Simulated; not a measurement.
# Na4Au4O8Sn2Ti2Pt2, PBE: a self-consistent calculation at fixed positions

Program: an electronic-structure code (development build), plane waves with its own PAW datasets. The cell is a stack of two films. It was generated, and needn't be a real material.

## Input

Lengths are in Å, energies in eV and positions fractional. Keys for the starting density, mixing and convergence are left out.

```yaml
crystal:
  lattice:
    - [5.106365, 0.008258, -0.073308]
    - [-1.68865, 3.71714, 0.084644]
    - [-0.282292, 0.32286, 20.518866]
  atoms:
    - { symbol: Na, position: [0.506063, 0.428946, 0.204653] }
    - { symbol: Na, position: [0.516571, 0.48567, 0.531581] }
    - { symbol: Na, position: [0.271959, 0.768269, 0.041241] }
    - { symbol: Na, position: [0.250654, 0.821682, 0.372144] }
    - { symbol: Au, position: [0.836271, 0.115752, 0.202072] }
    - { symbol: Au, position: [0.792639, 0.088806, 0.526649] }
    - { symbol: Au, position: [0.866343, 0.150141, 0.040014] }
    - { symbol: Au, position: [0.920731, 0.180888, 0.364959] }
    - { symbol: O, position: [0.082671, 0.248448, 0.29231] }
    - { symbol: O, position: [0.096655, 0.270958, 0.613539] }
    - { symbol: O, position: [0.646276, 0.0402, 0.124021] }
    - { symbol: O, position: [0.611319, 0.063722, 0.452123] }
    - { symbol: O, position: [0.655045, 0.051218, 0.28153] }
    - { symbol: O, position: [0.592168, 0.968021, 0.618095] }
    - { symbol: O, position: [0.064037, 0.232987, 0.120425] }
    - { symbol: O, position: [0.076012, 0.249762, 0.446211] }
    - { symbol: Sn, position: [0.920148, 0.947099, 0.684106] }
    - { symbol: Sn, position: [0.542138, 0.242417, 0.843659] }
    - { symbol: Ti, position: [0.219439, 0.575362, 0.768001] }
    - { symbol: Ti, position: [0.92575, 0.953338, 0.917716] }
    - { symbol: Pt, position: [0.887551, 0.942015, 0.802881] }
    - { symbol: Pt, position: [0.541604, 0.224986, 0.959956] }
kpoints:
  mp_grid: { grid: [4, 5, 1], shift: [0.0, 0.0, 0.0] }
magnetization:
  spin_polarized: false
scf:
  occupations: { method: fermi_dirac, width: 0.0179 }
  lower_state_search: "off"
hamiltonian:
  pseudopotentials: { kind: paw }
  xc: pbe
basis:
  ecutwfc: 420
```

## Result

- Free energy: -105153.5004 eV per cell, -4779.7046 eV per atom (its zero depends on the PAW datasets)
- Energy extrapolated to zero smearing: -105153.4906 eV per cell
- Valence electrons: 248
- k-points at the start of the run: 11
- Spin: not polarised

Electrons near each atom are the smooth valence density's integral over a sphere (radii in Å: Na 1.40, Au 1.40, O 0.95, Sn 1.40, Ti 1.40, Pt 1.40). The spheres may overlap, only waves up to 11 Å⁻¹ are summed, and the values aren't ionic charges.

| Atom | Electrons |
|---|---|
| Na 1 | 8.41 |
| Na 2 | 8.61 |
| Na 3 | 8.61 |
| Na 4 | 8.45 |
| Au 5 | 18.71 |
| Au 6 | 18.47 |
| Au 7 | 18.42 |
| Au 8 | 19.04 |
| O 9 | 5.88 |
| O 10 | 5.60 |
| O 11 | 5.76 |
| O 12 | 5.76 |
| O 13 | 5.70 |
| O 14 | 5.51 |
| O 15 | 5.71 |
| O 16 | 5.71 |
| Sn 17 | 12.64 |
| Sn 18 | 12.53 |
| Ti 19 | 10.72 |
| Ti 20 | 10.83 |
| Pt 21 | 17.33 |
| Pt 22 | 17.22 |

Long-wave Fourier components of the smooth valence density, as its integral over the cell times exp(-iG·r), in electrons:

| h k l | d, Å | Re | Im |
|---|---|---|---|
| 0 0 1 | 20.505 | 11.4 | -1.80 |
| 0 0 2 | 10.252 | 6.78 | 11.8 |
| 0 0 3 | 6.835 | -8.74 | -2.06 |
| 0 0 4 | 5.126 | 11.1 | -14.1 |
| 1 0 0 | 4.652 | 28.9 | 52.7 |
| 1 0 -1 | 4.549 | -12.6 | 5.73 |
| 1 0 1 | 4.525 | -3.51 | -1.16 |
| 1 0 -2 | 4.256 | -25.2 | 5.52 |
| 1 0 2 | 4.217 | -9.45 | 8.89 |
| 0 0 5 | 4.101 | 26.2 | 8.86 |
| 1 0 -3 | 3.868 | 40.0 | 8.32 |
| 1 0 3 | 3.824 | -2.88 | -49.8 |
| 1 -1 0 | 3.755 | -0.68 | 67.3 |
| 1 -1 -1 | 3.721 | -29.5 | -45.9 |

This state isn't known to be the ground state.
